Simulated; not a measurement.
# F6CdPt, PBEsol: a self-consistent calculation at fixed positions

Program: an electronic-structure code (development build), plane waves with its own PAW datasets. The cell matches entry 1536607 of the Crystallography Open Database, at 1.003 times its volume per atom.

## Input

Lengths are in Å, energies in eV and positions fractional. Keys for the starting density, mixing and convergence are left out.

```yaml
crystal:
  lattice:
    - [5.122878, 0.0, 0.0]
    - [-2.561439, 4.436544, 0.0]
    - [-2.561439, 1.478848, 4.878975]
  atoms:
    - { symbol: F, position: [0.248, 0.085, 0.787] }
    - { symbol: F, position: [0.915, 0.376, 0.787] }
    - { symbol: F, position: [0.624, 0.752, 0.787] }
    - { symbol: F, position: [0.752, 0.915, 0.213] }
    - { symbol: F, position: [0.085, 0.624, 0.213] }
    - { symbol: F, position: [0.376, 0.248, 0.213] }
    - { symbol: Cd, position: [0.5, 0.5, 0.5] }
    - { symbol: Pt, position: [0.0, 0.0, 0.0] }
kpoints:
  mp_grid: { grid: [4, 4, 4], shift: [0.0, 0.0, 0.5] }
magnetization:
  spin_polarized: false
scf:
  occupations: { method: cold, width: 0.0147 }
  lower_state_search: "off"
hamiltonian:
  pseudopotentials: { kind: paw }
  xc: pbesol
basis:
  ecutwfc: 420
```

## Result

- Free energy: -25366.9743 eV per cell, -3170.8718 eV per atom (its zero depends on the PAW datasets)
- Energy extrapolated to zero smearing: -25366.9743 eV per cell
- Valence electrons: 80
- k-points at the start of the run: 12
- Spin: not polarised

Electrons near each atom are the smooth valence density's integral over a sphere (radii in Å: F 0.96, Cd 1.40, Pt 1.40). The spheres may overlap, only waves up to 11 Å⁻¹ are summed, and the values aren't ionic charges.

| Atom | Electrons |
|---|---|
| F 1 | 6.72 |
| F 2 | 6.72 |
| F 3 | 6.72 |
| F 4 | 6.72 |
| F 5 | 6.72 |
| F 6 | 6.72 |
| Cd 7 | 18.63 |
| Pt 8 | 17.90 |

Long-wave Fourier components of the smooth valence density, as its integral over the cell times exp(-iG·r), in electrons:

| h k l | d, Å | Re | Im |
|---|---|---|---|
| 0 0 1 | 4.879 | 6.47 | 0.00 |
| 0 1 0 | 4.246 | -0.55 | 0.00 |
| 1 0 0 | 4.246 | -0.55 | 0.00 |
| 1 -1 -1 | 4.246 | -0.55 | 0.00 |
| 0 1 1 | 3.794 | 30.6 | 0.00 |
| 1 0 -1 | 3.794 | 30.6 | 0.00 |
| 1 -1 0 | 3.794 | 30.6 | 0.00 |
| 1 0 1 | 2.823 | 21.1 | 0.00 |
| 1 -1 -2 | 2.823 | 21.1 | 0.00 |
| 0 1 -1 | 2.823 | 21.1 | 0.00 |
| 1 1 0 | 2.561 | 6.67 | 0.00 |
| 1 -2 -1 | 2.561 | 6.67 | 0.00 |
| 2 -1 -1 | 2.561 | 6.67 | 0.00 |
| 0 1 2 | 2.443 | -3.51 | 0.00 |

This state isn't known to be the ground state.
